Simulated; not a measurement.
# Cl8Li4, a composed functional: a self-consistent calculation at fixed positions

Program: an electronic-structure code (development build), plane waves with its own PAW datasets. The cell is a slab in vacuum. It was generated, and needn't be a real material.

## Input

Lengths are in Å, energies in eV and positions fractional. Keys for the starting density, mixing and convergence are left out.

```yaml
crystal:
  lattice:
    - [9.465359, 0.0, 0.0]
    - [-0.750936, 6.456635, 0.0]
    - [0.0, 0.0, 21.02278758]
  atoms:
    - { symbol: Cl, position: [0.756528, 0.454842, 0.53823326] }
    - { symbol: Cl, position: [0.559798, 0.591811, 0.41670012] }
    - { symbol: Cl, position: [0.462847, 0.633976, 0.59173001] }
    - { symbol: Cl, position: [0.159884, 0.434801, 0.49474387] }
    - { symbol: Li, position: [0.996731, 0.324647, 0.59567684] }
    - { symbol: Li, position: [0.661207, 0.825126, 0.51662144] }
    - { symbol: Li, position: [0.228442, 0.839994, 0.53385588] }
    - { symbol: Li, position: [0.024099, 0.218387, 0.40517807] }
    - { symbol: Cl, position: [0.230006, 0.927833, 0.40806369] }
    - { symbol: Cl, position: [0.727891, 0.08238, 0.40432317] }
    - { symbol: Cl, position: [0.46773, 0.113614, 0.50696409] }
    - { symbol: Cl, position: [0.979864, 0.970134, 0.50373031] }
kpoints:
  mp_grid: { grid: [2, 3, 1], shift: [0.5, 0.5, 0.0] }
magnetization:
  spin_polarized: false
scf:
  occupations: { method: fermi_dirac }
  lower_state_search: "off"
hamiltonian:
  pseudopotentials: { kind: paw }
  xc: { exchange: r2scan, correlation: pbe }
efield:
  axis: 3
  dipole_correction: true
basis:
  ecutwfc: 500
```

## Result

- Free energy: -9497.4203 eV per cell, -791.4517 eV per atom (its zero depends on the PAW datasets)
- Energy extrapolated to zero smearing: -9497.0357 eV per cell
- Valence electrons: 68
- k-points at the start of the run: 3
- Spin: not polarised

Electrons near each atom are the smooth valence density's integral over a sphere (radii in Å: Cl 1.28, Li 1.40). The spheres may overlap, only waves up to 11 Å⁻¹ are summed, and the values aren't ionic charges.

| Atom | Electrons |
|---|---|
| Cl 1 | 6.06 |
| Cl 2 | 5.94 |
| Cl 3 | 6.07 |
| Cl 4 | 6.14 |
| Li 5 | 2.18 |
| Li 6 | 2.31 |
| Li 7 | 2.28 |
| Li 8 | 2.26 |
| Cl 9 | 6.01 |
| Cl 10 | 6.00 |
| Cl 11 | 5.98 |
| Cl 12 | 6.14 |

Long-wave Fourier components of the smooth valence density, as its integral over the cell times exp(-iG·r), in electrons:

| h k l | d, Å | Re | Im |
|---|---|---|---|
| 0 0 1 | 21.023 | -61.4 | -4.70 |
| 0 0 2 | 10.511 | 44.4 | 6.84 |
| 1 0 0 | 9.402 | -4.98 | 0.74 |
| 1 0 1 | 8.583 | 4.20 | -1.19 |
| 1 0 -1 | 8.583 | 3.23 | 0.28 |
| 1 0 2 | 7.008 | -0.91 | 0.81 |
| 1 0 -2 | 7.008 | -0.17 | -1.36 |
| 0 0 3 | 7.008 | -23.6 | -5.24 |
| 0 1 0 | 6.457 | 2.39 | 0.46 |
| 0 1 1 | 6.172 | -3.49 | -7.03 |
| 0 1 -1 | 6.172 | -0.75 | 6.98 |
| 1 -1 0 | 5.635 | 1.81 | 5.23 |
| 1 0 3 | 5.619 | -3.60 | 0.25 |
| 1 0 -3 | 5.619 | -2.48 | 2.09 |

This state isn't known to be the ground state.
